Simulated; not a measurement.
# Ag2La2Sb4, PBE: a self-consistent calculation at fixed positions

Program: an electronic-structure code (development build), plane waves with its own PAW datasets. The cell is a crystal's, with a point defect. It was generated, and needn't be a real material.

## Input

Lengths are in Å, energies in eV and positions fractional. Keys for the starting density, mixing and convergence are left out.

```yaml
crystal:
  lattice:
    - [4.472485, -0.00064, 0.035941]
    - [-0.00064, 4.54416, 0.00768]
    - [0.088941, 0.019006, 11.156962]
  atoms:
    - { symbol: Ag, position: [0.732388, 0.237497, 0.001514] }
    - { symbol: La, position: [0.288498, 0.743262, 0.99558] }
    - { symbol: La, position: [0.315737, 0.197825, 0.761541] }
    - { symbol: Ag, position: [0.734217, 0.801589, 0.232411] }
    - { symbol: Sb, position: [0.232997, 0.262709, 0.324214] }
    - { symbol: Sb, position: [0.705711, 0.724272, 0.681193] }
    - { symbol: Sb, position: [0.671784, 0.291347, 0.472162] }
    - { symbol: Sb, position: [0.188348, 0.69802, 0.499334] }
kpoints:
  mp_grid: { grid: [4, 4, 2], shift: [0.5, 0.0, 0.5] }
magnetization:
  spin_polarized: false
scf:
  occupations: { method: fermi_dirac }
  lower_state_search: "off"
hamiltonian:
  pseudopotentials: { kind: paw }
  xc: pbe
basis:
  ecutwfc: 420
```

## Result

- Free energy: -53617.4691 eV per cell, -6702.1836 eV per atom (its zero depends on the PAW datasets)
- Energy extrapolated to zero smearing: -53617.3689 eV per cell
- Valence electrons: 120
- k-points at the start of the run: 16
- Spin: not polarised

Electrons near each atom are the smooth valence density's integral over a sphere (radii in Å: Ag 1.40, La 1.40, Sb 1.40). The spheres may overlap, only waves up to 11 Å⁻¹ are summed, and the values aren't ionic charges.

| Atom | Electrons |
|---|---|
| Ag 1 | 18.04 |
| La 2 | 8.18 |
| La 3 | 8.31 |
| Ag 4 | 17.90 |
| Sb 5 | 13.16 |
| Sb 6 | 13.23 |
| Sb 7 | 13.24 |
| Sb 8 | 13.16 |

Long-wave Fourier components of the smooth valence density, as the integral over the cell of the density times exp(-iG·r), in electrons:

| h k l | d, Å | Re | Im |
|---|---|---|---|
| 0 0 1 | 11.156 | -9.60 | -10.4 |
| 0 0 2 | 5.578 | 8.99 | 2.46 |
| 0 1 0 | 4.544 | -1.32 | -0.82 |
| 1 0 0 | 4.472 | -10.7 | 17.9 |
| 0 1 1 | 4.213 | 7.39 | -10.6 |
| 0 1 -1 | 4.203 | 10.9 | -4.30 |
| 1 0 1 | 4.174 | 1.26 | 7.52 |
| 1 0 -1 | 4.128 | -4.85 | 15.5 |
| 0 0 3 | 3.719 | 14.7 | 2.00 |
| 0 1 2 | 3.529 | 12.7 | -18.5 |
| 0 1 -2 | 3.517 | -30.9 | -16.2 |
| 1 0 2 | 3.517 | 17.8 | 0.03 |
| 1 0 -2 | 3.462 | -15.3 | -2.67 |
| 1 -1 0 | 3.188 | 0.23 | -0.86 |

This state isn't known to be the ground state.
